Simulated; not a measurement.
# BYbCs3, a composed functional: a self-consistent calculation at fixed positions

Program: an electronic-structure code (development build), plane waves with its own PAW datasets. The cell is a known structure type with other elements put in, at an estimated volume. It was generated, and needn't be a real material.

## Input

Lengths are in Å, energies in eV and positions fractional. Keys for the starting density, mixing and convergence are left out.

```yaml
crystal:
  lattice:
    - [5.681227, 0.0, 0.0]
    - [0.0, 5.681227, 0.0]
    - [0.0, 0.0, 5.681227]
  atoms:
    - { symbol: B, position: [0.5, 0.5, 0.5] }
    - { symbol: Yb, position: [0.0, 0.0, 0.0] }
    - { symbol: Cs, position: [0.0, 0.5, 0.5] }
    - { symbol: Cs, position: [0.5, 0.0, 0.5] }
    - { symbol: Cs, position: [0.5, 0.5, 0.0] }
kpoints:
  mp_grid: { grid: [3, 3, 3], shift: [0.5, 0.5, 0.5] }
magnetization:
  spin_polarized: false
scf:
  occupations: { method: cold, width: 0.0387 }
  lower_state_search: "off"
hamiltonian:
  pseudopotentials: { kind: paw }
  xc:
    exchange: { pbe: { weight: 1.0, kappa: 0.503, mu: 0.1421 } }
    correlation: { pbe: { weight: 1.0, beta: 0.0412 } }
basis:
  ecutwfc: 420
```

## Result

- Free energy: -30656.8075 eV per cell, -6131.3615 eV per atom (its zero depends on the PAW datasets)
- Energy extrapolated to zero smearing: -30656.8051 eV per cell
- Valence electrons: 54
- k-points at the start of the run: 4
- Spin: not polarised

Electrons near each atom are the smooth valence density's integral over a sphere (radii in Å: B 1.15, Yb 1.40, Cs 1.40). The spheres may overlap, only waves up to 11 Å⁻¹ are summed, and the values aren't ionic charges.

| Atom | Electrons |
|---|---|
| B 1 | 2.34 |
| Yb 2 | 22.02 |
| Cs 3 | 6.71 |
| Cs 4 | 6.71 |
| Cs 5 | 6.71 |

Long-wave Fourier components of the smooth valence density, as its integral over the cell times exp(-iG·r), in electrons:

| h k l | d, Å | Re | Im |
|---|---|---|---|
| 0 0 1 | 5.681 | 12.2 | 0.00 |
| 0 1 0 | 5.681 | 12.2 | 0.00 |
| 1 0 0 | 5.681 | 12.2 | 0.00 |
| 0 1 1 | 4.017 | 16.2 | 0.00 |
| 0 1 -1 | 4.017 | 16.2 | 0.00 |
| 1 0 1 | 4.017 | 16.2 | 0.00 |
| 1 0 -1 | 4.017 | 16.2 | 0.00 |
| 1 1 0 | 4.017 | 16.2 | 0.00 |
| 1 -1 0 | 4.017 | 16.2 | 0.00 |
| 1 1 1 | 3.280 | 26.1 | 0.00 |
| 1 1 -1 | 3.280 | 26.1 | 0.00 |
| 1 -1 1 | 3.280 | 26.1 | 0.00 |
| 1 -1 -1 | 3.280 | 26.1 | 0.00 |
| 0 0 2 | 2.841 | 25.2 | 0.00 |

This state isn't known to be the ground state.
